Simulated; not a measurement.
# K2Al2F8, r2SCAN: a self-consistent calculation at fixed positions

Program: an electronic-structure code (development build), plane waves with its own PAW datasets. The cell is disordered. It was generated, and needn't be a real material.

## Input

Lengths are in Å, energies in eV and positions fractional. Keys for the starting density, mixing and convergence are left out.

```yaml
crystal:
  lattice:
    - [6.083821, -1.053322, -0.966383]
    - [-0.683305, 4.887428, -0.141609]
    - [-0.229547, 0.16179, 6.00117]
  atoms:
    - { symbol: K, position: [0.062981, 0.468995, 0.459603] }
    - { symbol: K, position: [0.55559, 0.336369, 0.954388] }
    - { symbol: Al, position: [0.583739, 0.558778, 0.457683] }
    - { symbol: Al, position: [0.026072, 0.219334, 0.943893] }
    - { symbol: F, position: [0.238472, 0.034538, 0.590999] }
    - { symbol: F, position: [0.291714, 0.164708, 0.272453] }
    - { symbol: F, position: [0.525722, 0.832685, 0.165409] }
    - { symbol: F, position: [0.603929, 0.855167, 0.773383] }
    - { symbol: F, position: [0.880361, 0.801896, 0.765463] }
    - { symbol: F, position: [0.92026, 0.916116, 0.292078] }
    - { symbol: F, position: [0.427212, 0.924396, 0.397296] }
    - { symbol: F, position: [0.717594, 0.018152, 0.547453] }
kpoints:
  mp_grid: { grid: [3, 4, 3], shift: [0.5, 0.0, 0.0] }
magnetization:
  spin_polarized: false
scf:
  occupations: { method: fermi_dirac }
  lower_state_search: "off"
hamiltonian:
  pseudopotentials: { kind: paw }
  xc: r2scan
basis:
  ecutwfc: 500
```

## Result

- Free energy: -10630.0703 eV per cell, -885.8392 eV per atom (its zero depends on the PAW datasets)
- Energy extrapolated to zero smearing: -10629.9413 eV per cell
- Valence electrons: 80
- k-points at the start of the run: 19
- Spin: not polarised

Electrons near each atom are the smooth valence density's integral over a sphere (radii in Å: K 1.40, Al 1.40, F 0.96). The spheres may overlap, only waves up to 11 Å⁻¹ are summed, and the values aren't ionic charges.

| Atom | Electrons |
|---|---|
| K 1 | 7.88 |
| K 2 | 7.87 |
| Al 3 | 1.50 |
| Al 4 | 1.53 |
| F 5 | 6.61 |
| F 6 | 6.66 |
| F 7 | 6.61 |
| F 8 | 6.66 |
| F 9 | 6.69 |
| F 10 | 6.63 |
| F 11 | 6.62 |
| F 12 | 6.67 |

Long-wave Fourier components of the smooth valence density, as the integral over the cell of the density times exp(-iG·r), in electrons:

| h k l | d, Å | Re | Im |
|---|---|---|---|
| 0 0 1 | 5.881 | -14.8 | -3.51 |
| 1 0 0 | 5.841 | -9.25 | 3.51 |
| 0 1 0 | 4.706 | 25.2 | 7.38 |
| 1 0 -1 | 4.646 | 2.04 | 5.34 |
| 1 -1 0 | 4.366 | 4.92 | 2.61 |
| 0 1 -1 | 3.784 | -6.98 | 1.19 |
| 1 0 1 | 3.776 | -19.7 | 8.48 |
| 1 -1 -1 | 3.683 | 6.47 | -6.72 |
| 0 1 1 | 3.573 | -15.0 | -3.57 |
| 1 -1 1 | 3.351 | 8.47 | -2.09 |
| 1 1 0 | 3.220 | -19.3 | 1.87 |
| 1 1 -1 | 3.026 | 14.9 | 0.34 |
| 0 0 2 | 2.940 | -5.82 | 4.76 |
| 2 0 0 | 2.921 | 5.89 | 0.10 |

This state isn't known to be the ground state.
